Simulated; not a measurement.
# Yb2Ce2Se6, a composed functional +U: a self-consistent calculation at fixed positions

Program: an electronic-structure code (development build), plane waves with its own PAW datasets. The cell is a slab in vacuum. It was generated, and needn't be a real material.

## Input

Lengths are in Å, energies in eV and positions fractional. Keys for the starting density, mixing and convergence are left out.

```yaml
crystal:
  lattice:
    - [9.789802, 0.0, 0.0]
    - [-0.163014, -6.94197, 0.0]
    - [0.0, 0.0, 20.25004671]
  atoms:
    - { symbol: Yb, position: [0.995946, 0.127287, 0.56107483] }
    - { symbol: Yb, position: [0.490544, 0.121892, 0.56429546] }
    - { symbol: Ce, position: [0.741001, 0.597442, 0.51534081] }
    - { symbol: Ce, position: [0.247171, 0.507453, 0.41975212] }
    - { symbol: Se, position: [0.735147, 0.973935, 0.58024788] }
    - { symbol: Se, position: [0.237312, 0.283104, 0.5496014] }
    - { symbol: Se, position: [0.934854, 0.320918, 0.43586934] }
    - { symbol: Se, position: [0.438978, 0.780498, 0.49635044] }
    - { symbol: Se, position: [0.070865, 0.780928, 0.49581132] }
    - { symbol: Se, position: [0.559355, 0.327294, 0.43879806] }
kpoints:
  mp_grid: { grid: [2, 3, 1], shift: [0.5, 0.0, 0.0] }
magnetization:
  spin_polarized: false
scf:
  occupations: { method: fermi_dirac }
hamiltonian:
  pseudopotentials: { kind: paw }
  xc: { exchange: { pbe: 0.38, slater: 0.62 }, correlation: pbe }
  hubbard:
    projectors: all-electron-ortho-atomic
    sites:
      - { species: Ce, l: f, u: 6.23, j: 0.82 }
      - { species: Yb, l: f, u: 3.13, j: 0.73 }
efield:
  axis: 3
  dipole_correction: true
  amplitude: 0.037
basis:
  ecutwfc: 420
```

## Result

- Free energy: -72400.4394 eV per cell, -7240.0439 eV per atom (its zero depends on the PAW datasets)
- Energy extrapolated to zero smearing: -72400.1787 eV per cell
- Valence electrons: 168
- k-points at the start of the run: 3
- Spin: not polarised

Electrons near each atom are the smooth valence density's integral over a sphere (radii in Å: Yb 1.40, Ce 1.40, Se 1.40). The spheres may overlap, only waves up to 11 Å⁻¹ are summed, and the values aren't ionic charges.

| Atom | Electrons |
|---|---|
| Yb 1 | 22.10 |
| Yb 2 | 22.09 |
| Ce 3 | 9.11 |
| Ce 4 | 9.13 |
| Se 5 | 15.09 |
| Se 6 | 15.05 |
| Se 7 | 14.83 |
| Se 8 | 14.88 |
| Se 9 | 14.84 |
| Se 10 | 14.85 |

Eigenvalues of the Hubbard occupation matrices (for one spin):

- Yb 1 4f: 0.94 0.98 0.98 0.99 0.99 0.99 0.99
- Yb 2 4f: 0.95 0.98 0.98 0.99 0.99 0.99 0.99
- Ce 3 4f: 0.00 0.00 0.01 0.01 0.02 0.02 0.44
- Ce 4 4f: 0.00 0.00 0.01 0.01 0.01 0.02 0.47

Long-wave Fourier components of the smooth valence density, as its integral over the cell times exp(-iG·r), in electrons:

| h k l | d, Å | Re | Im |
|---|---|---|---|
| 0 0 1 | 20.250 | -156 | 13.2 |
| 0 0 2 | 10.125 | 122 | -24.0 |
| 1 0 0 | 9.787 | -1.17 | -1.31 |
| 1 0 1 | 8.812 | -2.89 | 1.16 |
| 1 0 -1 | 8.812 | 4.84 | 3.29 |
| 1 0 2 | 7.037 | 5.01 | -3.03 |
| 1 0 -2 | 7.037 | -5.93 | -6.26 |
| 0 1 0 | 6.942 | 17.8 | -34.3 |
| 0 0 3 | 6.750 | -77.0 | 30.5 |
| 0 1 1 | 6.567 | -11.0 | 55.9 |
| 0 1 -1 | 6.567 | -21.1 | 3.02 |
| 1 -1 0 | 5.726 | -1.00 | 13.7 |
| 0 1 2 | 5.726 | 1.35 | -62.1 |
| 0 1 -2 | 5.726 | 20.5 | 30.1 |

This state isn't known to be the ground state.
